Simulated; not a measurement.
# Sb, a composed functional: a self-consistent calculation at fixed positions

Program: an electronic-structure code (development build), plane waves with its own PAW datasets. The cell is a known structure type with other elements put in, at an estimated volume. It was generated, and needn't be a real material.

## Input

Lengths are in Å, energies in eV and positions fractional. Keys for the starting density, mixing and convergence are left out.

```yaml
crystal:
  lattice:
    - [0.0, 3.032247, 3.032247]
    - [3.032247, 0.0, 3.032247]
    - [3.032247, 3.032247, 0.0]
  atoms:
    - { symbol: Sb, position: [0.0, 0.0, 0.0] }
kpoints:
  mp_grid: { grid: [5, 5, 5], shift: [0.0, 0.0, 0.0] }
magnetization:
  spin_polarized: false
scf:
  occupations: { method: fermi_dirac }
  lower_state_search: "off"
hamiltonian:
  pseudopotentials: { kind: paw }
  xc: { exchange: r2scan, correlation: pbesol }
basis:
  ecutwfc: 500
```

## Result

- Free energy: -6506.2768 eV per cell, -6506.2768 eV per atom (its zero depends on the PAW datasets)
- Energy extrapolated to zero smearing: -6506.2415 eV per cell
- Valence electrons: 15
- k-points at the start of the run: 10
- Spin: not polarised

Electrons near each atom are the smooth valence density's integral over a sphere (radii in Å: Sb 1.40). The spheres may overlap, only waves up to 11 Å⁻¹ are summed, and the values aren't ionic charges.

| Atom | Electrons |
|---|---|
| Sb 1 | 12.67 |

Long-wave Fourier components of the smooth valence density, as its integral over the cell times exp(-iG·r), in electrons:

| h k l | d, Å | Re | Im |
|---|---|---|---|
| 0 0 1 | 3.501 | 9.80 | 0.00 |
| 0 1 0 | 3.501 | 9.80 | 0.00 |
| 1 0 0 | 3.501 | 9.80 | 0.00 |
| 1 1 1 | 3.501 | 9.80 | 0.00 |
| 0 1 1 | 3.032 | 8.82 | 0.00 |
| 1 0 1 | 3.032 | 8.82 | 0.00 |
| 1 1 0 | 3.032 | 8.82 | 0.00 |
| 0 1 -1 | 2.144 | 6.40 | 0.00 |
| 1 0 -1 | 2.144 | 6.40 | 0.00 |
| 1 1 2 | 2.144 | 6.40 | 0.00 |
| 1 2 1 | 2.144 | 6.40 | 0.00 |
| 1 -1 0 | 2.144 | 6.40 | 0.00 |
| 2 1 1 | 2.144 | 6.40 | 0.00 |
| 0 1 2 | 1.829 | 5.29 | 0.00 |

This state isn't known to be the ground state.
